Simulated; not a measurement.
# PtBa2, PBE: a self-consistent calculation at fixed positions

Program: an electronic-structure code (development build), plane waves with its own PAW datasets. The cell is a known structure type with other elements put in, at an estimated volume. It was generated, and needn't be a real material.

## Input

Lengths are in Å, energies in eV and positions fractional. Keys for the starting density, mixing and convergence are left out.

```yaml
crystal:
  lattice:
    - [1.994578, 3.454707, 0.0]
    - [-1.994578, 3.454707, 0.0]
    - [0.0, 0.0, 6.63414]
  atoms:
    - { symbol: Pt, position: [0.0, 0.0, 0.0] }
    - { symbol: Ba, position: [0.33333, 0.33334, 0.25] }
    - { symbol: Ba, position: [0.66667, 0.66666, 0.75] }
kpoints:
  mp_grid: { grid: [5, 5, 3], shift: [0.0, 0.0, 0.0] }
magnetization:
  spin_polarized: false
scf:
  occupations: { method: fermi_dirac, width: 0.0197 }
  lower_state_search: "off"
hamiltonian:
  pseudopotentials: { kind: paw }
  xc: pbe
basis:
  ecutwfc: 420
```

## Result

- Free energy: -24422.5509 eV per cell, -8140.8503 eV per atom (its zero depends on the PAW datasets)
- Energy extrapolated to zero smearing: -24422.5492 eV per cell
- Valence electrons: 38
- k-points at the start of the run: 12
- Spin: not polarised

Electrons near each atom are the smooth valence density's integral over a sphere (radii in Å: Pt 1.40, Ba 1.40). The spheres may overlap, only waves up to 11 Å⁻¹ are summed, and the values aren't ionic charges.

| Atom | Electrons |
|---|---|
| Pt 1 | 17.25 |
| Ba 2 | 7.57 |
| Ba 3 | 7.57 |

Long-wave Fourier components of the smooth valence density, as the integral over the cell of the density times exp(-iG·r), in electrons:

| h k l | d, Å | Re | Im |
|---|---|---|---|
| 0 0 1 | 6.634 | 16.3 | 0.00 |
| 0 1 0 | 3.455 | 8.04 | 0.00 |
| 1 1 0 | 3.455 | 8.04 | 0.00 |
| 1 0 0 | 3.455 | 8.04 | 0.00 |
| 0 0 2 | 3.317 | 3.79 | 0.00 |
| 0 1 1 | 3.064 | 4.92 | 0.00 |
| 0 1 -1 | 3.064 | 17.3 | 0.00 |
| 1 1 1 | 3.064 | 17.3 | 0.00 |
| 1 1 -1 | 3.064 | 4.92 | 0.00 |
| 1 0 1 | 3.064 | 4.92 | 0.00 |
| 1 0 -1 | 3.064 | 17.3 | 0.00 |
| 0 1 2 | 2.393 | 10.5 | 0.00 |
| 0 1 -2 | 2.393 | 10.3 | 0.00 |
| 1 0 2 | 2.393 | 10.5 | 0.00 |

This state isn't known to be the ground state.
